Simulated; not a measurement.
# Mg4As4Sr4Se, r2SCAN: a self-consistent calculation at fixed positions

Program: an electronic-structure code (development build), plane waves with its own PAW datasets. The cell is a crystal's, with a point defect. It was generated, and needn't be a real material.

## Input

Lengths are in Å, energies in eV and positions fractional. Keys for the starting density, mixing and convergence are left out.

```yaml
crystal:
  lattice:
    - [8.205086, -0.055772, -0.141549]
    - [-0.033545, 4.942468, -0.022648]
    - [-0.151412, -0.040278, 8.99411]
  atoms:
    - { symbol: Mg, position: [0.637706, 0.257824, 0.078295] }
    - { symbol: Mg, position: [0.855723, 0.763095, 0.563046] }
    - { symbol: Mg, position: [0.134733, 0.257062, 0.430555] }
    - { symbol: Mg, position: [0.359831, 0.733758, 0.935124] }
    - { symbol: As, position: [0.291057, 0.257384, 0.11021] }
    - { symbol: As, position: [0.227079, 0.754275, 0.612972] }
    - { symbol: As, position: [0.769737, 0.244339, 0.393963] }
    - { symbol: As, position: [0.726487, 0.74008, 0.892221] }
    - { symbol: Sr, position: [0.509809, 0.239992, 0.69037] }
    - { symbol: Sr, position: [0.975366, 0.744677, 0.198682] }
    - { symbol: Sr, position: [0.014263, 0.252094, 0.815683] }
    - { symbol: Sr, position: [0.489453, 0.75063, 0.303348] }
    - { symbol: Se, position: [0.933635, 0.168797, 0.535399] }
kpoints:
  mp_grid: { grid: [3, 4, 2], shift: [0.5, 0.0, 0.5] }
magnetization:
  spin_polarized: false
scf:
  occupations: { method: fermi_dirac }
  lower_state_search: "off"
hamiltonian:
  pseudopotentials: { kind: paw }
  xc: r2scan
basis:
  ecutwfc: 500
```

## Result

- Free energy: -46863.5195 eV per cell, -3604.8861 eV per atom (its zero depends on the PAW datasets)
- Energy extrapolated to zero smearing: -46863.4189 eV per cell
- Valence electrons: 156
- k-points at the start of the run: 12
- Spin: not polarised

Electrons near each atom are the smooth valence density's integral over a sphere (radii in Å: Mg 1.40, As 1.40, Sr 1.40, Se 1.40). The spheres may overlap, only waves up to 11 Å⁻¹ are summed, and the values aren't ionic charges.

| Atom | Electrons |
|---|---|
| Mg 1 | 8.77 |
| Mg 2 | 9.28 |
| Mg 3 | 9.54 |
| Mg 4 | 8.76 |
| As 5 | 13.94 |
| As 6 | 13.95 |
| As 7 | 14.99 |
| As 8 | 13.91 |
| Sr 9 | 7.97 |
| Sr 10 | 7.99 |
| Sr 11 | 8.08 |
| Sr 12 | 7.98 |
| Se 13 | 16.55 |

Long-wave Fourier components of the smooth valence density, as its integral over the cell times exp(-iG·r), in electrons:

| h k l | d, Å | Re | Im |
|---|---|---|---|
| 0 0 1 | 8.990 | -14.9 | 2.26 |
| 1 0 0 | 8.201 | 11.7 | 7.21 |
| 1 0 -1 | 6.165 | -29.8 | -10.5 |
| 1 0 1 | 5.958 | -29.2 | -2.18 |
| 0 1 0 | 4.942 | 5.24 | -11.8 |
| 0 0 2 | 4.495 | 23.1 | -5.98 |
| 0 1 -1 | 4.348 | 8.50 | 9.34 |
| 0 1 1 | 4.314 | -27.6 | 13.3 |
| 1 -1 0 | 4.259 | 2.42 | 12.9 |
| 1 1 0 | 4.207 | 10.4 | -5.63 |
| 2 0 0 | 4.101 | -17.9 | 12.0 |
| 1 0 -2 | 4.000 | 34.6 | 7.08 |
| 1 0 2 | 3.886 | -12.6 | 3.71 |
| 1 -1 -1 | 3.863 | 17.4 | -13.1 |

This state isn't known to be the ground state.
